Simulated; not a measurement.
# Cr4Cl8, PBE: a self-consistent calculation at fixed positions

Program: an electronic-structure code (development build), plane waves with its own PAW datasets. The cell is strained, with displaced atoms. It was generated, and needn't be a real material.

## Input

Lengths are in Å, energies in eV and positions fractional. Keys for the starting density, mixing and convergence are left out.

```yaml
crystal:
  lattice:
    - [5.860148, -0.015369, 0.016754]
    - [-0.017041, 6.473566, -0.023204]
    - [0.019564, -0.024437, 6.807152]
  symmetry: { detect: false, time_reversal: true }
  atoms:
    - { symbol: Cr, position: [0.986263, 0.00093, 0.006646], spin: 3.0 }
    - { symbol: Cr, position: [0.02179, 0.992675, 0.47127], spin: 3.0 }
    - { symbol: Cr, position: [0.49417, 0.522805, 0.249147], spin: 3.0 }
    - { symbol: Cr, position: [0.493594, 0.496947, 0.77401], spin: 3.0 }
    - { symbol: Cl, position: [0.307463, 0.371785, 0.003006] }
    - { symbol: Cl, position: [0.288833, 0.355356, 0.495143] }
    - { symbol: Cl, position: [0.722879, 0.654567, 0.997558] }
    - { symbol: Cl, position: [0.734237, 0.656518, 0.494608] }
    - { symbol: Cl, position: [0.780284, 0.122897, 0.236688] }
    - { symbol: Cl, position: [0.770873, 0.148906, 0.75308] }
    - { symbol: Cl, position: [0.233963, 0.868488, 0.214504] }
    - { symbol: Cl, position: [0.235793, 0.852012, 0.75574] }
kpoints:
  mp_grid: { grid: [3, 3, 3], shift: [0.0, 0.0, 0.0] }
magnetization:
  spin_polarized: true
scf:
  occupations: { method: tetrahedron }
  lower_state_search: standard
hamiltonian:
  pseudopotentials: { kind: paw }
  xc: pbe
basis:
  ecutwfc: 420
```

## Result

- Free energy: -22156.8588 eV per cell, -1846.4049 eV per atom (its zero depends on the PAW datasets)
- Valence electrons: 112
- k-points at the start of the run: 14
- Spin: collinear
- Total spin moment of the cell: about 0.0 μB

Electrons near each atom are the smooth valence density's integral over a sphere (radii in Å: Cr 1.40, Cl 1.28). The spheres may overlap, only waves up to 11 Å⁻¹ are summed, and the values aren't ionic charges. The spin moments are the program's own, from other spheres that don't overlap.

| Atom | Electrons | Spin moment, μB |
|---|---|---|
| Cr 1 | 13.52 | 2.99 |
| Cr 2 | 13.11 | -3.25 |
| Cr 3 | 13.35 | 3.12 |
| Cr 4 | 13.44 | -2.93 |
| Cl 5 | 6.47 | -0.01 |
| Cl 6 | 6.29 | -0.01 |
| Cl 7 | 6.34 | 0.01 |
| Cl 8 | 6.26 | 0.00 |
| Cl 9 | 6.40 | 0.03 |
| Cl 10 | 6.25 | 0.01 |
| Cl 11 | 6.38 | 0.02 |
| Cl 12 | 6.25 | -0.01 |

Long-wave Fourier components of the smooth valence density, as the integral over the cell of the density times exp(-iG·r), in electrons:

| h k l | d, Å | Re | Im |
|---|---|---|---|
| 0 0 1 | 6.807 | 4.36 | -3.14 |
| 0 1 0 | 6.473 | 1.09 | 3.16 |
| 1 0 0 | 5.860 | -2.20 | -1.17 |
| 0 1 -1 | 4.708 | -2.73 | 3.58 |
| 0 1 1 | 4.674 | 1.22 | -2.94 |
| 1 0 1 | 4.454 | -2.50 | -0.89 |
| 1 0 -1 | 4.429 | -1.95 | 4.40 |
| 1 -1 0 | 4.356 | 49.1 | 1.39 |
| 1 1 0 | 4.333 | 48.6 | 0.82 |
| 1 -1 1 | 3.684 | 2.79 | -1.22 |
| 1 1 -1 | 3.656 | 5.88 | 3.33 |
| 1 1 1 | 3.654 | 2.64 | 0.03 |
| 1 -1 -1 | 3.654 | -0.65 | 6.40 |
| 0 0 2 | 3.404 | 0.22 | 4.16 |

This state isn't known to be the ground state.
